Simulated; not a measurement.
# F11Pd2Cd2, PBE +U: a self-consistent calculation at fixed positions

Program: an electronic-structure code (development build), plane waves with its own PAW datasets. The cell is a crystal's, with a point defect. It was generated, and needn't be a real material.

## Input

Lengths are in Å, energies in eV and positions fractional. Keys for the starting density, mixing and convergence are left out.

```yaml
crystal:
  lattice:
    - [7.89787, 4.425632, 0.187952]
    - [-2.529283, 4.246642, 0.211958]
    - [-0.062736, -2.641685, 4.658044]
  atoms:
    - { symbol: F, position: [0.115865, 0.76588, 0.761702] }
    - { symbol: F, position: [0.640335, 0.231819, 0.781643] }
    - { symbol: F, position: [0.474423, 0.705378, 0.784284] }
    - { symbol: F, position: [0.964632, 0.203465, 0.776989] }
    - { symbol: F, position: [0.304484, 0.217174, 0.753675] }
    - { symbol: F, position: [0.833861, 0.709148, 0.794438] }
    - { symbol: F, position: [0.363844, 0.739716, 0.215085] }
    - { symbol: F, position: [0.032758, 0.799543, 0.228199] }
    - { symbol: F, position: [0.527656, 0.314622, 0.225303] }
    - { symbol: F, position: [0.190202, 0.249964, 0.22448] }
    - { symbol: F, position: [0.673183, 0.781407, 0.24608] }
    - { symbol: Pd, position: [0.99199, 0.98588, 0.969384], spin: 1.0 }
    - { symbol: Pd, position: [0.510002, 0.484781, 0.997515], spin: 1.0 }
    - { symbol: Cd, position: [0.239366, 0.73667, 0.478916] }
    - { symbol: Cd, position: [0.764693, 0.245718, 0.484542] }
kpoints:
  mp_grid: { grid: [2, 4, 4], shift: [0.5, 0.5, 0.5] }
magnetization:
  spin_polarized: true
scf:
  occupations: { method: fermi_dirac, width: 0.0106 }
hamiltonian:
  pseudopotentials: { kind: paw }
  xc: pbe
  hubbard:
    sites: [{ species: Pd, l: d, u_eff: 3.73 }]
    projectors: all-electron-ortho-atomic
basis:
  ecutwfc: 420
```

## Result

- Free energy: -39332.2143 eV per cell, -2622.1476 eV per atom (its zero depends on the PAW datasets)
- Energy extrapolated to zero smearing: -39332.2143 eV per cell
- Valence electrons: 153
- k-points at the start of the run: 16
- Spin: collinear
- Total spin moment of the cell: about 1.0 μB

Electrons near each atom are the smooth valence density's integral over a sphere (radii in Å: F 0.96, Pd 1.40, Cd 1.40). The spheres may overlap, only waves up to 11 Å⁻¹ are summed, and the values aren't ionic charges. The spin moments are the program's own, from other spheres that don't overlap.

| Atom | Electrons | Spin moment, μB |
|---|---|---|
| F 1 | 6.79 | 0.16 |
| F 2 | 6.67 | 0.01 |
| F 3 | 6.73 | 0.00 |
| F 4 | 6.83 | 0.01 |
| F 5 | 6.61 | 0.00 |
| F 6 | 6.81 | 0.03 |
| F 7 | 6.66 | -0.01 |
| F 8 | 6.73 | 0.01 |
| F 9 | 6.83 | 0.00 |
| F 10 | 6.66 | 0.01 |
| F 11 | 6.71 | 0.00 |
| Pd 12 | 18.68 | 0.42 |
| Pd 13 | 18.36 | 0.03 |
| Cd 14 | 18.82 | 0.00 |
| Cd 15 | 18.53 | 0.00 |

Long-wave Fourier components of the smooth valence density, as its integral over the cell times exp(-iG·r), in electrons:

| h k l | d, Å | Re | Im |
|---|---|---|---|
| 1 0 0 | 8.734 | -0.38 | -3.42 |
| 0 0 1 | 4.779 | 6.53 | 5.41 |
| 1 0 -1 | 4.751 | 2.81 | -6.83 |
| 0 1 0 | 4.539 | 0.57 | 6.34 |
| 2 0 0 | 4.367 | 1.99 | -5.79 |
| 1 -1 0 | 4.255 | 6.29 | -5.90 |
| 0 1 -1 | 4.237 | -6.51 | -1.96 |
| 1 1 -1 | 3.996 | -5.13 | -1.35 |
| 1 1 0 | 3.833 | 58.5 | 6.44 |
| 1 0 1 | 3.794 | -8.96 | 9.75 |
| 2 0 -1 | 3.752 | 66.3 | -7.03 |
| 1 -1 1 | 3.652 | 57.6 | -4.91 |
| 2 -1 0 | 3.368 | 0.49 | -3.49 |
| 2 1 -1 | 3.232 | -5.13 | -4.30 |

This state isn't known to be the ground state.
